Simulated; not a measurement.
# Cl2Zr, PBE: a self-consistent calculation at fixed positions

Program: an electronic-structure code (development build), plane waves with its own PAW datasets. The cell is strained, with displaced atoms. It was generated, and needn't be a real material.

## Input

Lengths are in Å, energies in eV and positions fractional. Keys for the starting density, mixing and convergence are left out.

```yaml
crystal:
  lattice:
    - [3.421577, -0.00426, -0.001166]
    - [-1.714478, 2.966379, 0.001274]
    - [-1.714245, 0.991737, 6.552428]
  atoms:
    - { symbol: Cl, position: [0.423368, 0.575751, 0.263193] }
    - { symbol: Zr, position: [0.995409, 0.97793, 0.989404] }
    - { symbol: Cl, position: [0.212165, 0.74231, 0.74208] }
kpoints:
  mp_grid: { grid: [6, 6, 3], shift: [0.0, 0.0, 0.0] }
magnetization:
  spin_polarized: false
scf:
  occupations: { method: cold, width: 0.0689 }
  lower_state_search: "off"
hamiltonian:
  pseudopotentials: { kind: paw }
  xc: pbe
basis:
  ecutwfc: 420
```

## Result

- Free energy: -6347.7079 eV per cell, -2115.9026 eV per atom (its zero depends on the PAW datasets)
- Energy extrapolated to zero smearing: -6347.7079 eV per cell
- Valence electrons: 26
- k-points at the start of the run: 56
- Spin: not polarised

Electrons near each atom are the smooth valence density's integral over a sphere (radii in Å: Cl 1.28, Zr 1.40). The spheres may overlap, only waves up to 11 Å⁻¹ are summed, and the values aren't ionic charges.

| Atom | Electrons |
|---|---|
| Cl 1 | 6.26 |
| Zr 2 | 10.10 |
| Cl 3 | 6.34 |

Long-wave Fourier components of the smooth valence density, as its integral over the cell times exp(-iG·r), in electrons:

| h k l | d, Å | Re | Im |
|---|---|---|---|
| 0 0 1 | 6.552 | 9.24 | 0.66 |
| 0 0 2 | 3.276 | -1.16 | 1.16 |
| 1 -1 -1 | 2.934 | 2.21 | 3.97 |
| 0 1 0 | 2.931 | 2.50 | 5.64 |
| 1 0 0 | 2.927 | 3.50 | -4.60 |
| 1 -1 0 | 2.839 | 4.11 | 1.35 |
| 0 1 1 | 2.838 | 3.87 | 3.48 |
| 1 0 -1 | 2.835 | 4.02 | -3.47 |
| 1 -1 -2 | 2.541 | 6.01 | -3.33 |
| 0 1 -1 | 2.538 | 6.31 | -2.13 |
| 1 0 1 | 2.535 | 6.18 | 3.66 |
| 0 1 2 | 2.367 | 6.25 | -2.49 |
| 1 -1 1 | 2.367 | 6.53 | -3.90 |
| 1 0 -2 | 2.365 | 5.68 | 3.18 |

This state isn't known to be the ground state.
